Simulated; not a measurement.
# V2CuRh3Sn2, PBE: a self-consistent calculation at fixed positions

Program: an electronic-structure code (development build), plane waves with its own PAW datasets. The cell is a crystal's, with a point defect. It was generated, and needn't be a real material.

## Input

Lengths are in Å, energies in eV and positions fractional. Keys for the starting density, mixing and convergence are left out.

```yaml
crystal:
  lattice:
    - [-3.126803, 6.269642, 3.114373]
    - [3.104463, -0.019101, 3.130234]
    - [3.086121, 3.114859, -0.000759]
  atoms:
    - { symbol: V, position: [0.220938, 0.757185, 0.449228] }
    - { symbol: V, position: [0.728481, 0.192558, 0.543553] }
    - { symbol: Cu, position: [0.139771, 0.390592, 0.200687] }
    - { symbol: Rh, position: [0.593354, 0.836482, 0.291099] }
    - { symbol: Rh, position: [0.388957, 0.158432, 0.738159] }
    - { symbol: Rh, position: [0.896294, 0.605286, 0.75032] }
    - { symbol: Sn, position: [0.987616, 0.947857, 0.058464] }
    - { symbol: Sn, position: [0.475022, 0.52251, 0.957622] }
kpoints:
  mp_grid: { grid: [3, 5, 5], shift: [0.0, 0.0, 0.5] }
magnetization:
  spin_polarized: true
  magnetic_field: 58.58
scf:
  occupations: { method: fermi_dirac }
hamiltonian:
  pseudopotentials: { kind: paw }
  xc: pbe
basis:
  ecutwfc: 420
```

## Result

- Free energy: -43707.0763 eV per cell, -5463.3845 eV per atom (its zero depends on the PAW datasets)
- Energy extrapolated to zero smearing: -43706.9365 eV per cell
- Valence electrons: 124
- k-points at the start of the run: 38
- Spin: collinear
- Total spin moment of the cell: about 2.7 μB

Electrons near each atom are the smooth valence density's integral over a sphere (radii in Å: V 1.40, Cu 1.40, Rh 1.40, Sn 1.40). The spheres may overlap, only waves up to 11 Å⁻¹ are summed, and the values aren't ionic charges. The spin moments are the program's own, from other spheres that don't overlap.

| Atom | Electrons | Spin moment, μB |
|---|---|---|
| V 1 | 12.38 | 0.94 |
| V 2 | 12.14 | 1.23 |
| Cu 3 | 18.84 | 0.03 |
| Rh 4 | 16.49 | 0.08 |
| Rh 5 | 16.59 | 0.05 |
| Rh 6 | 16.51 | -0.03 |
| Sn 7 | 12.59 | -0.01 |
| Sn 8 | 12.78 | -0.01 |

Long-wave Fourier components of the smooth valence density, as its integral over the cell times exp(-iG·r), in electrons:

| h k l | d, Å | Re | Im |
|---|---|---|---|
| 1 0 0 | 7.213 | -0.36 | -6.70 |
| 0 1 0 | 3.777 | -5.46 | 3.01 |
| 1 0 1 | 3.763 | -3.50 | -11.9 |
| 0 1 1 | 3.737 | -0.48 | -4.00 |
| 1 -1 0 | 3.619 | -1.36 | 4.30 |
| 2 0 0 | 3.607 | 7.72 | -4.34 |
| 0 0 1 | 3.591 | 0.61 | -3.62 |
| 1 1 1 | 3.590 | -6.13 | 0.15 |
| 2 0 1 | 3.130 | -17.0 | 9.09 |
| 1 1 0 | 3.127 | -14.1 | 10.3 |
| 1 -1 -1 | 3.101 | -12.9 | 5.22 |
| 2 -1 0 | 2.874 | -2.02 | -7.15 |
| 2 1 1 | 2.862 | 5.93 | -1.78 |
| 1 0 -1 | 2.852 | 13.7 | 0.53 |

This state isn't known to be the ground state.
